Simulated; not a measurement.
# As4Cu2Tb2, PBEsol: a self-consistent calculation at fixed positions

Program: an electronic-structure code (development build), plane waves with its own PAW datasets. The cell is a known structure type with other elements put in, at an estimated volume. It was generated, and needn't be a real material.

## Input

Lengths are in Å, energies in eV and positions fractional. Keys for the starting density, mixing and convergence are left out.

```yaml
crystal:
  lattice:
    - [3.866378, 0.0, 0.0]
    - [0.0, 3.904443, 0.0]
    - [0.0, 0.0, 10.119789]
  atoms:
    - { symbol: As, position: [0.25, 0.25, 0.1793] }
    - { symbol: As, position: [0.75, 0.75, 0.8207] }
    - { symbol: Cu, position: [0.25, 0.75, 0.0001] }
    - { symbol: Cu, position: [0.75, 0.25, 0.9999] }
    - { symbol: Tb, position: [0.25, 0.25, 0.7301] }
    - { symbol: Tb, position: [0.75, 0.75, 0.2699] }
    - { symbol: As, position: [0.25, 0.75, 0.4955] }
    - { symbol: As, position: [0.75, 0.25, 0.5045] }
kpoints:
  mp_grid: { grid: [5, 5, 2], shift: [0.0, 0.5, 0.0] }
magnetization:
  spin_polarized: false
scf:
  occupations: { method: cold, width: 0.2691 }
  lower_state_search: "off"
hamiltonian:
  pseudopotentials: { kind: paw }
  xc: pbesol
basis:
  ecutwfc: 420
```

## Result

- Free energy: -52099.5695 eV per cell, -6512.4462 eV per atom (its zero depends on the PAW datasets)
- Energy extrapolated to zero smearing: -52099.3279 eV per cell
- Valence electrons: 136
- k-points at the start of the run: 18
- Spin: not polarised

Electrons near each atom are the smooth valence density's integral over a sphere (radii in Å: As 1.40, Cu 1.40, Tb 1.40). The spheres may overlap, only waves up to 11 Å⁻¹ are summed, and the values aren't ionic charges.

| Atom | Electrons |
|---|---|
| As 1 | 14.19 |
| As 2 | 14.19 |
| Cu 3 | 18.44 |
| Cu 4 | 18.44 |
| Tb 5 | 16.92 |
| Tb 6 | 16.92 |
| As 7 | 14.02 |
| As 8 | 14.02 |

Long-wave Fourier components of the smooth valence density, as the integral over the cell of the density times exp(-iG·r), in electrons:

| h k l | d, Å | Re | Im |
|---|---|---|---|
| 0 0 1 | 10.120 | 16.1 | 0.00 |
| 0 0 2 | 5.060 | 13.5 | 0.00 |
| 0 1 1 | 3.643 | 6.62 | 0.00 |
| 0 1 -1 | 3.643 | -6.62 | 0.00 |
| 1 0 1 | 3.612 | 5.25 | 0.00 |
| 1 0 -1 | 3.612 | -5.25 | 0.00 |
| 0 0 3 | 3.373 | -2.55 | 0.00 |
| 0 1 2 | 3.091 | -22.9 | 0.00 |
| 0 1 -2 | 3.091 | 22.9 | 0.00 |
| 1 0 2 | 3.072 | -20.6 | 0.00 |
| 1 0 -2 | 3.072 | 20.6 | 0.00 |
| 1 1 0 | 2.747 | 6.37 | 0.00 |
| 1 -1 0 | 2.747 | -6.37 | 0.00 |
| 1 1 1 | 2.651 | 3.69 | 0.00 |

This state isn't known to be the ground state. Spin polarisation was switched off, and a magnetic state may lie much lower.
